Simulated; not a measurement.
# Ba2FeMoO6, PBE +U: a self-consistent calculation at fixed positions

Program: an electronic-structure code (development build), plane waves with its own PAW datasets. The cell is a slab in vacuum. It was generated, and needn't be a real material.

## Input

Lengths are in Å, energies in eV and positions fractional. Keys for the starting density, mixing and convergence are left out.

```yaml
crystal:
  lattice:
    - [5.722177, 0.0, 0.0]
    - [-2.896832, -4.995172, 0.0]
    - [0.0, 0.0, 20.50835648]
  atoms:
    - { symbol: Ba, position: [0.448124, 0.568181, 0.58083534], spin: 0.0 }
    - { symbol: Ba, position: [0.116739, 0.885606, 0.47868082], spin: 0.0 }
    - { symbol: Fe, position: [0.437017, 0.523032, 0.4144652], spin: 4.0 }
    - { symbol: Mo, position: [0.782461, 0.213134, 0.53000723], spin: 2.0 }
    - { symbol: O, position: [0.121198, 0.403365, 0.4742499], spin: 0.0 }
    - { symbol: O, position: [0.952069, 0.102783, 0.5855348], spin: 0.0 }
    - { symbol: O, position: [0.477952, 0.099826, 0.58073911], spin: 0.0 }
    - { symbol: O, position: [0.659489, 0.389657, 0.47569927], spin: 0.0 }
    - { symbol: O, position: [0.943732, 0.528442, 0.58409811], spin: 0.0 }
    - { symbol: O, position: [0.655622, 0.889733, 0.47204189], spin: 0.0 }
kpoints:
  mp_grid: { grid: [4, 4, 1], shift: [0.0, 0.0, 0.0] }
magnetization:
  spin_polarized: true
  magnetic_field: -366.47
scf:
  occupations: { method: gaussian, width: 0.0229 }
hamiltonian:
  pseudopotentials: { kind: paw }
  xc: pbe
  hubbard:
    projectors: all-electron-ortho-atomic
    sites: [{ species: Fe, l: d, u_eff: 2.12 }]
efield:
  axis: 3
  dipole_correction: true
  amplitude: 0.052
basis:
  ecutwfc: 420
```

## Result

- Free energy: -24742.6267 eV per cell, -2474.2627 eV per atom (its zero depends on the PAW datasets)
- Energy extrapolated to zero smearing: -24742.6267 eV per cell
- Valence electrons: 86
- k-points at the start of the run: 10
- Spin: collinear
- Total spin moment of the cell: about -4.0 μB

Electrons near each atom are the smooth valence density's integral over a sphere (radii in Å: Ba 1.40, Fe 1.40, Mo 1.40, O 0.95). The spheres may overlap, only waves up to 11 Å⁻¹ are summed, and the values aren't ionic charges. The spin moments are the program's own, from other spheres that don't overlap.

| Atom | Electrons | Spin moment, μB |
|---|---|---|
| Ba 1 | 7.37 | 0.00 |
| Ba 2 | 7.40 | 0.00 |
| Fe 3 | 15.08 | -3.14 |
| Mo 4 | 13.99 | -0.01 |
| O 5 | 5.67 | -0.10 |
| O 6 | 5.69 | 0.00 |
| O 7 | 5.67 | -0.01 |
| O 8 | 5.71 | -0.04 |
| O 9 | 5.62 | 0.02 |
| O 10 | 5.65 | -0.05 |

Eigenvalues of the Hubbard occupation matrices (spin up; spin down):

- Fe 3 3d: 0.06 0.08 0.13 0.16 0.98; 0.98 0.99 0.99 1.00 1.00

Long-wave Fourier components of the smooth valence density, as its integral over the cell times exp(-iG·r), in electrons:

| h k l | d, Å | Re | Im |
|---|---|---|---|
| 0 0 1 | 20.508 | -78.5 | 4.05 |
| 0 0 2 | 10.254 | 58.6 | -6.31 |
| 0 0 3 | 6.836 | -32.5 | 5.73 |
| 0 0 4 | 5.127 | 7.98 | -2.50 |
| 0 1 0 | 4.995 | -13.2 | -10.4 |
| 1 -1 0 | 4.981 | 0.59 | 12.8 |
| 1 0 0 | 4.950 | -8.71 | 7.12 |
| 0 1 1 | 4.853 | 15.5 | 16.3 |
| 0 1 -1 | 4.853 | 6.45 | 3.64 |
| 1 -1 1 | 4.840 | 2.69 | -19.5 |
| 1 -1 -1 | 4.840 | -1.23 | -3.19 |
| 1 0 1 | 4.812 | 2.32 | -1.02 |
| 1 0 -1 | 4.812 | 11.7 | -13.9 |
| 0 1 2 | 4.491 | -13.3 | -19.8 |

This state isn't known to be the ground state.
